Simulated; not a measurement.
# Si2O6Na4, r2SCAN: a self-consistent calculation at fixed positions

Program: an electronic-structure code (development build), plane waves with its own PAW datasets. The cell matches entry 2310858 of the Crystallography Open Database, at 1.002 times its volume per atom.

## Input

Lengths are in Å, energies in eV and positions fractional. Keys for the starting density, mixing and convergence are left out.

```yaml
crystal:
  lattice:
    - [5.21782504, 3.01163056, 0.0]
    - [5.21782504, -3.01163056, 0.0]
    - [0.0, 0.0, -4.81260564]
  atoms:
    - { symbol: Si, position: [0.166, 0.834, 0.437] }
    - { symbol: Si, position: [0.834, 0.166, 0.937] }
    - { symbol: O, position: [0.416, 0.844, 0.5] }
    - { symbol: O, position: [0.584, 0.156, 0.0] }
    - { symbol: O, position: [0.156, 0.584, 0.5] }
    - { symbol: O, position: [0.844, 0.416, 0.0] }
    - { symbol: Na, position: [0.505, 0.827, 0.0] }
    - { symbol: Na, position: [0.495, 0.173, 0.5] }
    - { symbol: Na, position: [0.173, 0.495, 0.0] }
    - { symbol: Na, position: [0.827, 0.505, 0.5] }
    - { symbol: O, position: [0.077, 0.923, 0.105] }
    - { symbol: O, position: [0.923, 0.077, 0.605] }
kpoints:
  mp_grid: { grid: [4, 4, 4], shift: [0.0, 0.0, 0.0] }
magnetization:
  spin_polarized: false
scf:
  occupations: { method: gaussian, width: 0.1193 }
  lower_state_search: "off"
hamiltonian:
  pseudopotentials: { kind: paw }
  xc: r2scan
basis:
  ecutwfc: 500
```

## Result

- Free energy: -10658.8865 eV per cell, -888.2405 eV per atom (its zero depends on the PAW datasets)
- Energy extrapolated to zero smearing: -10658.8865 eV per cell
- Valence electrons: 80
- k-points at the start of the run: 21
- Spin: not polarised

Electrons near each atom are the smooth valence density's integral over a sphere (radii in Å: Si 1.40, O 0.95, Na 1.40). The spheres may overlap, only waves up to 11 Å⁻¹ are summed, and the values aren't ionic charges.

| Atom | Electrons |
|---|---|
| Si 1 | 7.47 |
| Si 2 | 7.47 |
| O 3 | 5.89 |
| O 4 | 5.89 |
| O 5 | 5.89 |
| O 6 | 5.89 |
| Na 7 | 8.44 |
| Na 8 | 8.44 |
| Na 9 | 8.44 |
| Na 10 | 8.44 |
| O 11 | 5.98 |
| O 12 | 5.98 |

Long-wave Fourier components of the smooth valence density, as its integral over the cell times exp(-iG·r), in electrons:

| h k l | d, Å | Re | Im |
|---|---|---|---|
| 1 1 0 | 5.218 | -1.06 | 0.00 |
| 0 1 0 | 5.217 | 0.36 | 0.00 |
| 1 0 0 | 5.217 | 0.36 | 0.00 |
| 0 1 1 | 3.537 | 3.73 | 0.11 |
| 0 1 -1 | 3.537 | -3.73 | 0.11 |
| 1 0 1 | 3.537 | -3.73 | -0.11 |
| 1 0 -1 | 3.537 | 3.73 | -0.11 |
| 2 1 0 | 3.012 | 26.5 | 0.00 |
| 1 2 0 | 3.012 | 26.5 | 0.00 |
| 1 -1 0 | 3.012 | -24.2 | 0.00 |
| 2 2 0 | 2.609 | -20.4 | 0.00 |
| 0 2 0 | 2.608 | 10.5 | 0.00 |
| 2 0 0 | 2.608 | 10.5 | 0.00 |
| 1 2 1 | 2.553 | 2.60 | -6.64 |

This state isn't known to be the ground state.
